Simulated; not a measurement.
# MnS, a composed functional: a self-consistent calculation at fixed positions

Program: an electronic-structure code (development build), plane waves with its own PAW datasets. The cell is a known structure type with other elements put in, then strained and with its atoms displaced. It was generated, and needn't be a real material.

## Input

Lengths are in Å, energies in eV and positions fractional. Keys for the starting density, mixing and convergence are left out.

```yaml
crystal:
  lattice:
    - [-0.015109, 2.650314, 2.806489]
    - [2.57502, 0.094572, 2.696808]
    - [2.714393, 2.680005, -0.044801]
  atoms:
    - { symbol: Mn, position: [0.93057, 0.000913, 0.9882], spin: 4.5 }
    - { symbol: S, position: [0.522956, 0.418517, 0.444663] }
kpoints:
  mp_grid: { grid: [6, 6, 6], shift: [0, 0, 0] }
magnetization:
  spin_polarized: true
scf:
  occupations: { method: fermi_dirac }
hamiltonian:
  pseudopotentials: { kind: paw }
  xc:
    exchange: pbe
    correlation: pbe
    exx: { coeff: 0.248, omega: 0.305 }
basis:
  ecutwfc: 420
```

## Result

- Free energy: -4802.5354 eV per cell, -2401.2677 eV per atom (its zero depends on the PAW datasets)
- Energy extrapolated to zero smearing: -4802.5353 eV per cell
- Valence electrons: 21
- k-points at the start of the run: 112
- Spin: collinear
- Total spin moment of the cell: about 5.0 μB

Electrons near each atom are the smooth valence density's integral over a sphere (radii in Å: Mn 1.40, S 1.32). The spheres may overlap, only waves up to 11 Å⁻¹ are summed, and the values aren't ionic charges. The spin moments are the program's own, from other spheres that don't overlap.

| Atom | Electrons | Spin moment, μB |
|---|---|---|
| Mn 1 | 13.86 | 4.33 |
| S 2 | 5.45 | 0.11 |

Long-wave Fourier components of the smooth valence density, as its integral over the cell times exp(-iG·r), in electrons:

| h k l | d, Å | Re | Im |
|---|---|---|---|
| 0 0 1 | 3.175 | 7.81 | -0.25 |
| 1 0 0 | 3.123 | 6.69 | 4.92 |
| 1 1 1 | 3.108 | 7.04 | 3.18 |
| 0 1 0 | 2.961 | 7.96 | -1.38 |
| 1 1 0 | 2.770 | 11.1 | 4.92 |
| 0 1 1 | 2.647 | 10.8 | 2.19 |
| 1 0 1 | 2.615 | 10.2 | 5.02 |
| 1 0 -1 | 1.971 | 7.64 | 2.32 |
| 2 1 1 | 1.927 | 4.85 | 6.27 |
| 1 1 2 | 1.907 | 6.33 | 4.46 |
| 0 1 -1 | 1.877 | 7.64 | -0.48 |
| 1 2 1 | 1.861 | 6.37 | 3.85 |
| 1 -1 0 | 1.817 | 6.53 | 2.69 |
| 2 1 0 | 1.686 | 3.88 | 4.80 |

This state isn't known to be the ground state.
